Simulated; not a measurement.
# Zn2W2O8, r2SCAN: a self-consistent calculation at fixed positions

Program: an electronic-structure code (development build), plane waves with its own PAW datasets. The cell is strained, with displaced atoms. It was generated, and needn't be a real material.

## Input

Lengths are in Å, energies in eV and positions fractional. Keys for the starting density, mixing and convergence are left out.

```yaml
crystal:
  lattice:
    - [4.66387525, 0.02878367, 0.03691166]
    - [0.03508425, 5.61627352, -0.04386882]
    - [-0.01530207, -0.03811603, 4.94728443]
  atoms:
    - { symbol: Zn, position: [0.49920329, 0.68918596, 0.25802229] }
    - { symbol: Zn, position: [0.50489973, 0.30679291, 0.7504847] }
    - { symbol: W, position: [0.99572437, 0.18507082, 0.24693993] }
    - { symbol: W, position: [0.0039929, 0.82354438, 0.74353806] }
    - { symbol: O, position: [0.23795116, 0.35708245, 0.38246584] }
    - { symbol: O, position: [0.75657188, 0.35573749, 0.11533505] }
    - { symbol: O, position: [0.75868715, 0.64534139, 0.61397818] }
    - { symbol: O, position: [0.24099048, 0.64816081, 0.89039384] }
    - { symbol: O, position: [0.20520242, 0.8954891, 0.47300394] }
    - { symbol: O, position: [0.78605375, 0.89043711, 0.0249081] }
    - { symbol: O, position: [0.79408887, 0.10393448, 0.52276248] }
    - { symbol: O, position: [0.19715596, 0.10557857, 0.9722178] }
kpoints:
  mp_grid: { grid: [4, 3, 4], shift: [0.5, 0.5, 0.5] }
magnetization:
  spin_polarized: false
scf:
  occupations: { method: fermi_dirac }
  lower_state_search: "off"
hamiltonian:
  pseudopotentials: { kind: paw }
  xc: r2scan
basis:
  ecutwfc: 500
```

## Result

- Free energy: -31993.2776 eV per cell, -2666.1065 eV per atom (its zero depends on the PAW datasets)
- Energy extrapolated to zero smearing: -31993.2776 eV per cell
- Valence electrons: 100
- k-points at the start of the run: 24
- Spin: not polarised

Electrons near each atom are the smooth valence density's integral over a sphere (radii in Å: Zn 1.40, W 1.40, O 0.95). The spheres may overlap, only waves up to 11 Å⁻¹ are summed, and the values aren't ionic charges.

| Atom | Electrons |
|---|---|
| Zn 1 | 11.12 |
| Zn 2 | 11.04 |
| W 3 | 15.84 |
| W 4 | 15.57 |
| O 5 | 6.01 |
| O 6 | 6.06 |
| O 7 | 5.99 |
| O 8 | 5.98 |
| O 9 | 6.04 |
| O 10 | 5.96 |
| O 11 | 6.01 |
| O 12 | 6.03 |

Long-wave Fourier components of the smooth valence density, as its integral over the cell times exp(-iG·r), in electrons:

| h k l | d, Å | Re | Im |
|---|---|---|---|
| 0 1 0 | 5.615 | 5.74 | -0.05 |
| 0 0 1 | 4.947 | -0.55 | -0.29 |
| 1 0 0 | 4.664 | 7.50 | 0.47 |
| 0 1 -1 | 3.741 | 7.13 | -1.59 |
| 0 1 1 | 3.683 | -7.11 | 0.10 |
| 1 1 0 | 3.610 | 17.9 | -0.47 |
| 1 -1 0 | 3.566 | 16.5 | 0.36 |
| 1 0 1 | 3.402 | 0.17 | -0.02 |
| 1 0 -1 | 3.385 | 0.10 | -0.06 |
| 1 1 -1 | 2.925 | 27.5 | -0.40 |
| 1 -1 1 | 2.912 | 28.1 | 0.30 |
| 1 1 1 | 2.908 | -27.6 | 0.18 |
| 1 -1 -1 | 2.874 | -28.4 | 0.02 |
| 0 2 0 | 2.808 | -20.9 | 0.29 |

This state isn't known to be the ground state.
